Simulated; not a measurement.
# Tl4Pr, r2SCAN: a self-consistent calculation at fixed positions

Program: an electronic-structure code (development build), plane waves with its own PAW datasets. The cell is a known structure type with other elements put in, at an estimated volume. It was generated, and needn't be a real material.

## Input

Lengths are in Å, energies in eV and positions fractional. Keys for the starting density, mixing and convergence are left out.

```yaml
crystal:
  lattice:
    - [0.0, 5.118054, 0.0]
    - [5.118054, 0.0, 0.0]
    - [2.559027, 2.559027, -6.198011]
  atoms:
    - { symbol: Tl, position: [0.38, 0.38, 0.24] }
    - { symbol: Tl, position: [0.62, 0.62, 0.76] }
    - { symbol: Pr, position: [0.0, 0.0, 0.0] }
    - { symbol: Tl, position: [0.75, 0.25, 0.5] }
    - { symbol: Tl, position: [0.25, 0.75, 0.5] }
kpoints:
  mp_grid: { grid: [4, 4, 3], shift: [0.0, 0.0, 0.5] }
magnetization:
  spin_polarized: false
scf:
  occupations: { method: fermi_dirac }
  lower_state_search: standard
hamiltonian:
  pseudopotentials: { kind: paw }
  xc: r2scan
basis:
  ecutwfc: 500
```

## Result

- Free energy: -52781.5151 eV per cell, -10556.3030 eV per atom (its zero depends on the PAW datasets)
- Energy extrapolated to zero smearing: -52781.2885 eV per cell
- Valence electrons: 65
- k-points at the start of the run: 17
- Spin: not polarised

Electrons near each atom are the smooth valence density's integral over a sphere (radii in Å: Tl 1.40, Pr 1.40). The spheres may overlap, only waves up to 11 Å⁻¹ are summed, and the values aren't ionic charges.

| Atom | Electrons |
|---|---|
| Tl 1 | 11.36 |
| Tl 2 | 11.36 |
| Pr 3 | 10.29 |
| Tl 4 | 11.33 |
| Tl 5 | 11.33 |

Long-wave Fourier components of the smooth valence density, as its integral over the cell times exp(-iG·r), in electrons:

| h k l | d, Å | Re | Im |
|---|---|---|---|
| 0 0 1 | 6.198 | -10.5 | 0.00 |
| 0 1 0 | 4.731 | -5.68 | 0.00 |
| 0 1 1 | 4.731 | -5.68 | 0.00 |
| 1 0 0 | 4.731 | -5.68 | 0.00 |
| 1 0 1 | 4.731 | -5.68 | 0.00 |
| 1 1 1 | 3.619 | 6.89 | 0.00 |
| 1 -1 0 | 3.619 | 6.87 | 0.00 |
| 0 1 2 | 3.215 | 15.6 | 0.00 |
| 0 1 -1 | 3.215 | 15.6 | 0.00 |
| 1 0 2 | 3.215 | 15.6 | 0.00 |
| 1 0 -1 | 3.215 | 15.6 | 0.00 |
| 1 1 0 | 3.125 | 21.3 | 0.00 |
| 1 1 2 | 3.125 | 21.3 | 0.00 |
| 1 -1 1 | 3.125 | 21.3 | 0.00 |

This state isn't known to be the ground state.
